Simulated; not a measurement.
# ONa3S, PBEsol: a self-consistent calculation at fixed positions

Program: an electronic-structure code (development build), plane waves with its own PAW datasets. The cell is a crystal's, with a point defect. It was generated, and needn't be a real material.

## Input

Lengths are in Å, energies in eV and positions fractional. Keys for the starting density, mixing and convergence are left out.

```yaml
crystal:
  lattice:
    - [4.530171, 0.023347, 0.077392]
    - [0.023347, 4.436106, -0.005651]
    - [0.077392, -0.005651, 4.422884]
  atoms:
    - { symbol: O, position: [0.988202, 0.017521, 0.978347] }
    - { symbol: Na, position: [0.510469, 0.512203, 0.500039] }
    - { symbol: S, position: [0.492151, 0.99167, 0.025266] }
    - { symbol: Na, position: [0.000621, 0.51373, 0.014188] }
    - { symbol: Na, position: [0.997437, 0.996745, 0.474879] }
kpoints:
  mp_grid: { grid: [4, 4, 4], shift: [0.0, 0.0, 0.5] }
magnetization:
  spin_polarized: false
scf:
  occupations: { method: fermi_dirac }
  lower_state_search: "off"
hamiltonian:
  pseudopotentials: { kind: paw }
  xc: pbesol
basis:
  ecutwfc: 420
```

## Result

- Free energy: -5873.8280 eV per cell, -1174.7656 eV per atom (its zero depends on the PAW datasets)
- Energy extrapolated to zero smearing: -5873.8088 eV per cell
- Valence electrons: 39
- k-points at the start of the run: 32
- Spin: not polarised

Electrons near each atom are the smooth valence density's integral over a sphere (radii in Å: O 0.95, Na 1.40, S 1.32). The spheres may overlap, only waves up to 11 Å⁻¹ are summed, and the values aren't ionic charges.

| Atom | Electrons |
|---|---|
| O 1 | 5.51 |
| Na 2 | 8.25 |
| S 3 | 5.12 |
| Na 4 | 8.48 |
| Na 5 | 8.50 |

Long-wave Fourier components of the smooth valence density, as its integral over the cell times exp(-iG·r), in electrons:

| h k l | d, Å | Re | Im |
|---|---|---|---|
| 1 0 0 | 4.528 | 8.73 | 0.76 |
| 0 1 0 | 4.436 | 2.14 | 1.01 |
| 0 0 1 | 4.421 | 2.07 | -1.79 |
| 1 0 1 | 3.219 | 8.61 | -0.93 |
| 1 1 0 | 3.185 | 8.60 | -0.60 |
| 1 -1 0 | 3.152 | 8.58 | 0.37 |
| 0 1 -1 | 3.136 | 0.30 | -0.15 |
| 0 1 1 | 3.127 | 0.61 | -0.70 |
| 1 0 -1 | 3.110 | 8.71 | 0.18 |
| 1 1 1 | 2.612 | -16.4 | 1.30 |
| 1 -1 1 | 2.599 | -16.7 | 0.59 |
| 1 1 -1 | 2.558 | -16.3 | 0.49 |
| 1 -1 -1 | 2.535 | -16.2 | -0.21 |
| 2 0 0 | 2.264 | 22.5 | 0.07 |

This state isn't known to be the ground state.
